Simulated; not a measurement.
# Cu2CaS2, PBEsol: a self-consistent calculation at fixed positions

Program: an electronic-structure code (development build), plane waves with its own PAW datasets. The cell is strained, with displaced atoms. It was generated, and needn't be a real material.

## Input

Lengths are in Å, energies in eV and positions fractional. Keys for the starting density, mixing and convergence are left out.

```yaml
crystal:
  lattice:
    - [1.996357, 3.462349, 0.039161]
    - [-2.012092, 3.471433, 0.029749]
    - [0.015582, 0.065868, 6.541691]
  atoms:
    - { symbol: Cu, position: [0.325996, 0.359278, 0.369383] }
    - { symbol: Cu, position: [0.693223, 0.663786, 0.617003] }
    - { symbol: Ca, position: [0.00631, 0.998087, 0.003913] }
    - { symbol: S, position: [0.282545, 0.387924, 0.71899] }
    - { symbol: S, position: [0.760656, 0.593076, 0.236206] }
kpoints:
  mp_grid: { grid: [5, 5, 3], shift: [0.5, 0.0, 0.5] }
magnetization:
  spin_polarized: false
scf:
  occupations: { method: cold, width: 0.0959 }
  lower_state_search: "off"
hamiltonian:
  pseudopotentials: { kind: paw }
  xc: pbesol
basis:
  ecutwfc: 420
```

## Result

- Free energy: -16745.3661 eV per cell, -3349.0732 eV per atom (its zero depends on the PAW datasets)
- Energy extrapolated to zero smearing: -16745.3661 eV per cell
- Valence electrons: 60
- k-points at the start of the run: 38
- Spin: not polarised

Electrons near each atom are the smooth valence density's integral over a sphere (radii in Å: Cu 1.40, Ca 1.40, S 1.32). The spheres may overlap, only waves up to 11 Å⁻¹ are summed, and the values aren't ionic charges.

| Atom | Electrons |
|---|---|
| Cu 1 | 18.67 |
| Cu 2 | 18.59 |
| Ca 3 | 8.49 |
| S 4 | 5.49 |
| S 5 | 5.50 |

Long-wave Fourier components of the smooth valence density, as its integral over the cell times exp(-iG·r), in electrons:

| h k l | d, Å | Re | Im |
|---|---|---|---|
| 0 0 1 | 6.541 | -17.4 | -1.36 |
| 0 1 0 | 3.477 | -16.7 | 1.06 |
| 1 1 0 | 3.466 | -13.0 | 2.17 |
| 1 0 0 | 3.463 | -6.58 | 0.60 |
| 0 0 2 | 3.270 | 0.66 | -1.96 |
| 1 1 1 | 3.088 | 29.7 | -3.17 |
| 1 0 1 | 3.079 | 0.78 | -0.15 |
| 0 1 1 | 3.078 | 4.29 | 0.78 |
| 0 1 -1 | 3.063 | 31.4 | -2.86 |
| 1 0 -1 | 3.043 | 27.6 | -1.39 |
| 1 1 -1 | 3.038 | 3.34 | 0.18 |
| 1 1 2 | 2.403 | -15.9 | 1.13 |
| 1 0 2 | 2.395 | 28.0 | 0.14 |
| 0 1 2 | 2.389 | 27.5 | 0.88 |

This state isn't known to be the ground state.
